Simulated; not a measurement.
# Ag5Ba2LaS6, a composed functional: a self-consistent calculation at fixed positions

Program: an electronic-structure code (development build), plane waves with its own PAW datasets. The cell matches entry 8103408 of the Crystallography Open Database, at 0.985 times its volume per atom.

## Input

Lengths are in Å, energies in eV and positions fractional. Keys for the starting density, mixing and convergence are left out.

```yaml
crystal:
  lattice:
    - [0.0, 4.207916, 0.0]
    - [6.919827, -2.103958, 0.0]
    - [0.935542, 0.0, -11.117803]
  atoms:
    - { symbol: Ag, position: [0.01946, 0.03892, 0.7454] }
    - { symbol: Ag, position: [0.98054, 0.96108, 0.2546] }
    - { symbol: Ag, position: [0.0, 0.0, 0.0] }
    - { symbol: Ba, position: [0.25106, 0.50212, 0.29239] }
    - { symbol: Ba, position: [0.74894, 0.49788, 0.70761] }
    - { symbol: La, position: [0.5, 0.0, 0.5] }
    - { symbol: S, position: [0.157, 0.314, 0.8984] }
    - { symbol: S, position: [0.843, 0.686, 0.1016] }
    - { symbol: S, position: [0.1336, 0.2672, 0.5515] }
    - { symbol: S, position: [0.8664, 0.7328, 0.4485] }
    - { symbol: Ag, position: [0.3505, 0.701, 0.96514] }
    - { symbol: Ag, position: [0.6495, 0.299, 0.03486] }
    - { symbol: S, position: [0.4136, 0.8272, 0.7437] }
    - { symbol: S, position: [0.5864, 0.1728, 0.2563] }
kpoints:
  mp_grid: { grid: [5, 3, 2], shift: [0.0, 0.5, 0.5] }
magnetization:
  spin_polarized: false
scf:
  occupations: { method: fermi_dirac, width: 0.1091 }
  lower_state_search: "off"
hamiltonian:
  pseudopotentials: { kind: paw }
  xc: { exchange: { b88: 0.64, slater: 0.36 }, correlation: pbe }
basis:
  ecutwfc: 420
```

## Result

- Free energy: -60952.0442 eV per cell, -4353.7174 eV per atom (its zero depends on the PAW datasets)
- Energy extrapolated to zero smearing: -60952.0437 eV per cell
- Valence electrons: 162
- k-points at the start of the run: 15
- Spin: not polarised

Electrons near each atom are the smooth valence density's integral over a sphere (radii in Å: Ag 1.40, Ba 1.40, La 1.40, S 1.32). The spheres may overlap, only waves up to 11 Å⁻¹ are summed, and the values aren't ionic charges.

| Atom | Electrons |
|---|---|
| Ag 1 | 18.09 |
| Ag 2 | 18.09 |
| Ag 3 | 18.19 |
| Ba 4 | 7.36 |
| Ba 5 | 7.36 |
| La 6 | 8.20 |
| S 7 | 5.37 |
| S 8 | 5.37 |
| S 9 | 5.34 |
| S 10 | 5.34 |
| Ag 11 | 18.02 |
| Ag 12 | 18.02 |
| S 13 | 5.35 |
| S 14 | 5.35 |

Long-wave Fourier components of the smooth valence density, as its integral over the cell times exp(-iG·r), in electrons:

| h k l | d, Å | Re | Im |
|---|---|---|---|
| 0 0 1 | 11.118 | 36.2 | 0.00 |
| 0 1 0 | 6.896 | 33.4 | 0.00 |
| 0 1 1 | 6.093 | 0.51 | 0.00 |
| 0 1 -1 | 5.652 | -1.63 | 0.00 |
| 0 0 2 | 5.559 | 10.3 | 0.00 |
| 0 1 2 | 4.517 | -22.3 | 0.00 |
| 0 1 -2 | 4.161 | -2.34 | 0.00 |
| 1 0 0 | 4.025 | 23.7 | 0.00 |
| 1 -1 0 | 4.025 | 23.7 | 0.00 |
| 1 0 1 | 3.814 | 9.65 | 0.00 |
| 1 -1 -1 | 3.814 | 9.65 | 0.00 |
| 1 0 -1 | 3.755 | -7.13 | 0.00 |
| 1 -1 1 | 3.755 | -7.13 | 0.00 |
| 0 0 3 | 3.706 | 35.3 | 0.00 |

This state isn't known to be the ground state.
